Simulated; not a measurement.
# YRu2Si2, PBE: a self-consistent calculation at fixed positions

Program: an electronic-structure code (development build), plane waves with its own PAW datasets. The cell is a known structure type with other elements put in, then strained and with its atoms displaced. It was generated, and needn't be a real material.

## Input

Lengths are in Å, energies in eV and positions fractional. Keys for the starting density, mixing and convergence are left out.

```yaml
crystal:
  lattice:
    - [0.008089, 4.170907, 0.026066]
    - [4.170755, 0.008089, -0.05385]
    - [2.152111, 2.059154, -4.920933]
  atoms:
    - { symbol: "Y", position: [0.008357, 0.021322, 0.022685] }
    - { symbol: Ru, position: [0.716135, 0.343147, 0.454668] }
    - { symbol: Ru, position: [0.196797, 0.757792, 0.543076] }
    - { symbol: Si, position: [0.37613, 0.280356, 0.256819] }
    - { symbol: Si, position: [0.624293, 0.677438, 0.744684] }
kpoints:
  mp_grid: { grid: [5, 5, 4], shift: [0.0, 0.0, 0.5] }
magnetization:
  spin_polarized: false
scf:
  occupations: { method: fermi_dirac }
  lower_state_search: "off"
hamiltonian:
  pseudopotentials: { kind: paw }
  xc: pbe
basis:
  ecutwfc: 420
```

## Result

- Free energy: -16879.8705 eV per cell, -3375.9741 eV per atom (its zero depends on the PAW datasets)
- Energy extrapolated to zero smearing: -16879.8228 eV per cell
- Valence electrons: 51
- k-points at the start of the run: 50
- Spin: not polarised

Electrons near each atom are the smooth valence density's integral over a sphere (radii in Å: Y 1.40, Ru 1.40, Si 1.40). The spheres may overlap, only waves up to 11 Å⁻¹ are summed, and the values aren't ionic charges.

| Atom | Electrons |
|---|---|
| Y 1 | 8.90 |
| Ru 2 | 15.40 |
| Ru 3 | 15.61 |
| Si 4 | 4.29 |
| Si 5 | 3.88 |

Long-wave Fourier components of the smooth valence density, as its integral over the cell times exp(-iG·r), in electrons:

| h k l | d, Å | Re | Im |
|---|---|---|---|
| 0 0 1 | 4.905 | -17.6 | -1.35 |
| 0 1 1 | 3.873 | 2.71 | -2.23 |
| 1 0 0 | 3.856 | 5.47 | 0.01 |
| 1 0 1 | 3.821 | 8.93 | 0.13 |
| 0 1 0 | 3.803 | -0.40 | 0.88 |
| 1 1 1 | 2.955 | -12.4 | -0.71 |
| 1 -1 0 | 2.943 | -8.52 | -10.4 |
| 0 1 2 | 2.606 | 9.06 | -3.13 |
| 1 0 -1 | 2.589 | -0.03 | -1.08 |
| 1 0 2 | 2.558 | -2.46 | -3.71 |
| 1 -1 -1 | 2.554 | 18.2 | 9.89 |
| 0 1 -1 | 2.542 | 13.3 | -2.50 |
| 1 1 2 | 2.542 | 19.9 | -2.28 |
| 1 1 0 | 2.521 | 18.8 | -1.51 |

This state isn't known to be the ground state.
